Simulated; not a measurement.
# Mn2Cs2C6N6, a composed functional: a self-consistent calculation at fixed positions

Program: an electronic-structure code (development build), plane waves with its own PAW datasets. The cell is disordered. It was generated, and needn't be a real material.

## Input

Lengths are in Å, energies in eV and positions fractional. Keys for the starting density, mixing and convergence are left out.

```yaml
crystal:
  lattice:
    - [6.512907, 0.041541, 0.849672]
    - [0.285856, 7.124275, 0.340368]
    - [-0.316618, -0.461837, 7.183953]
  atoms:
    - { symbol: Mn, position: [0.886569, 0.228806, 0.652033], spin: 4.5 }
    - { symbol: Mn, position: [0.986045, 0.973515, 0.238885], spin: -4.5 }
    - { symbol: Cs, position: [0.514422, 0.860801, 0.576908] }
    - { symbol: Cs, position: [0.50028, 0.216923, 0.094925] }
    - { symbol: C, position: [0.211869, 0.795089, 0.965135] }
    - { symbol: C, position: [0.155739, 0.377645, 0.428395] }
    - { symbol: C, position: [0.561884, 0.377289, 0.520422] }
    - { symbol: C, position: [0.851863, 0.511337, 0.434106] }
    - { symbol: C, position: [0.137704, 0.063835, 0.852887] }
    - { symbol: C, position: [0.28276, 0.345694, 0.693602] }
    - { symbol: "N", position: [0.863642, 0.50927, 0.139597] }
    - { symbol: "N", position: [0.101874, 0.439462, 0.937882] }
    - { symbol: "N", position: [0.631731, 0.720443, 0.138969] }
    - { symbol: "N", position: [0.042866, 0.562873, 0.651107] }
    - { symbol: "N", position: [0.643032, 0.491473, 0.776873] }
    - { symbol: "N", position: [0.933142, 0.792552, 0.821017] }
kpoints:
  mp_grid: { grid: [3, 3, 3], shift: [0.5, 0.0, 0.5] }
magnetization:
  spin_polarized: true
scf:
  occupations: { method: gaussian, width: 0.0802 }
hamiltonian:
  pseudopotentials: { kind: paw }
  xc:
    exchange: { pbe: { weight: 1.0, kappa: 0.821, mu: 0.1686 } }
    correlation: { pbe: 1.0 }
basis:
  ecutwfc: 420
```

## Result

- Free energy: -22726.4613 eV per cell, -1420.4038 eV per atom (its zero depends on the PAW datasets)
- Energy extrapolated to zero smearing: -22726.4455 eV per cell
- Valence electrons: 102
- k-points at the start of the run: 14
- Spin: collinear
- Total spin moment of the cell: about -2.6 μB

Electrons near each atom are the smooth valence density's integral over a sphere (radii in Å: Mn 1.40, Cs 1.40, C 1.06, N 1.02). The spheres may overlap, only waves up to 11 Å⁻¹ are summed, and the values aren't ionic charges. The spin moments are the program's own, from other spheres that don't overlap.

| Atom | Electrons | Spin moment, μB |
|---|---|---|
| Mn 1 | 13.68 | 4.02 |
| Mn 2 | 13.51 | -4.48 |
| Cs 3 | 6.69 | 0.00 |
| Cs 4 | 6.68 | -0.01 |
| C 5 | 3.00 | 0.32 |
| C 6 | 3.06 | -0.14 |
| C 7 | 3.08 | -0.02 |
| C 8 | 3.05 | -0.07 |
| C 9 | 3.05 | -0.03 |
| C 10 | 3.03 | -0.03 |
| N 11 | 4.17 | -0.63 |
| N 12 | 4.15 | -0.78 |
| N 13 | 4.12 | 1.48 |
| N 14 | 4.22 | 0.12 |
| N 15 | 4.21 | -1.08 |
| N 16 | 4.15 | -0.78 |

Long-wave Fourier components of the smooth valence density, as its integral over the cell times exp(-iG·r), in electrons:

| h k l | d, Å | Re | Im |
|---|---|---|---|
| 0 0 1 | 7.178 | -2.65 | 8.63 |
| 0 1 0 | 7.127 | -2.74 | -9.39 |
| 1 0 0 | 6.535 | 22.5 | 10.7 |
| 0 1 -1 | 5.116 | -5.12 | 19.4 |
| 1 0 1 | 5.054 | 0.71 | -5.44 |
| 0 1 1 | 5.001 | 11.8 | -2.80 |
| 1 1 0 | 4.951 | 5.48 | -6.96 |
| 1 -1 0 | 4.692 | 4.28 | -0.35 |
| 1 0 -1 | 4.638 | -1.71 | -6.69 |
| 1 1 1 | 4.173 | 4.48 | 5.04 |
| 1 -1 1 | 4.073 | -1.57 | -25.8 |
| 1 1 -1 | 3.985 | -7.08 | 7.44 |
| 1 -1 -1 | 3.796 | 14.1 | 1.17 |
| 0 0 2 | 3.589 | -11.0 | -18.1 |

This state isn't known to be the ground state.
